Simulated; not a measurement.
# La2PdO4, PBE: a self-consistent calculation at fixed positions

Program: an electronic-structure code (development build), plane waves with its own PAW datasets. The cell is strained, with displaced atoms. It was generated, and needn't be a real material.

## Input

Lengths are in Å, energies in eV and positions fractional. Keys for the starting density, mixing and convergence are left out.

```yaml
crystal:
  lattice:
    - [-0.08495, 3.932899, 0.003917]
    - [3.960684, -0.08495, -0.033427]
    - [1.989884, 1.91788, -6.221161]
  atoms:
    - { symbol: La, position: [0.352048, 0.354973, 0.294874] }
    - { symbol: La, position: [0.650037, 0.645793, 0.705189] }
    - { symbol: Pd, position: [0.988298, 0.994318, 0.998124] }
    - { symbol: O, position: [0.487793, 0.005933, 0.998049] }
    - { symbol: O, position: [0.996409, 0.489292, 0.997171] }
    - { symbol: O, position: [0.748733, 0.255837, 0.505372] }
    - { symbol: O, position: [0.245343, 0.764619, 0.495626] }
kpoints:
  mp_grid: { grid: [5, 5, 3], shift: [0.5, 0.5, 0.0] }
magnetization:
  spin_polarized: false
scf:
  occupations: { method: fermi_dirac }
  lower_state_search: "off"
hamiltonian:
  pseudopotentials: { kind: paw }
  xc: pbe
basis:
  ecutwfc: 420
```

## Result

- Free energy: -21750.3251 eV per cell, -3107.1893 eV per atom (its zero depends on the PAW datasets)
- Energy extrapolated to zero smearing: -21750.2859 eV per cell
- Valence electrons: 64
- k-points at the start of the run: 38
- Spin: not polarised

Electrons near each atom are the smooth valence density's integral over a sphere (radii in Å: La 1.40, Pd 1.40, O 0.95). The spheres may overlap, only waves up to 11 Å⁻¹ are summed, and the values aren't ionic charges.

| Atom | Electrons |
|---|---|
| La 1 | 8.37 |
| La 2 | 8.38 |
| Pd 3 | 17.84 |
| O 4 | 5.73 |
| O 5 | 5.73 |
| O 6 | 5.74 |
| O 7 | 5.74 |

Long-wave Fourier components of the smooth valence density, as its integral over the cell times exp(-iG·r), in electrons:

| h k l | d, Å | Re | Im |
|---|---|---|---|
| 0 0 1 | 6.206 | 11.2 | 0.40 |
| 0 1 1 | 3.789 | 6.74 | 0.10 |
| 0 1 0 | 3.752 | 6.77 | -0.04 |
| 1 0 0 | 3.748 | 6.78 | 0.76 |
| 1 0 1 | 3.745 | 6.06 | 0.93 |
| 0 0 2 | 3.103 | 22.9 | 0.49 |
| 0 1 2 | 2.884 | 18.0 | 0.15 |
| 1 0 -1 | 2.852 | 18.2 | 0.39 |
| 1 -1 0 | 2.851 | 1.12 | -0.65 |
| 1 0 2 | 2.847 | 18.6 | 0.84 |
| 0 1 -1 | 2.836 | 17.3 | -0.15 |
| 1 1 1 | 2.731 | 0.59 | 1.00 |
| 1 -1 -1 | 2.603 | 8.56 | 0.82 |
| 1 -1 1 | 2.578 | 8.73 | 0.77 |

This state isn't known to be the ground state.
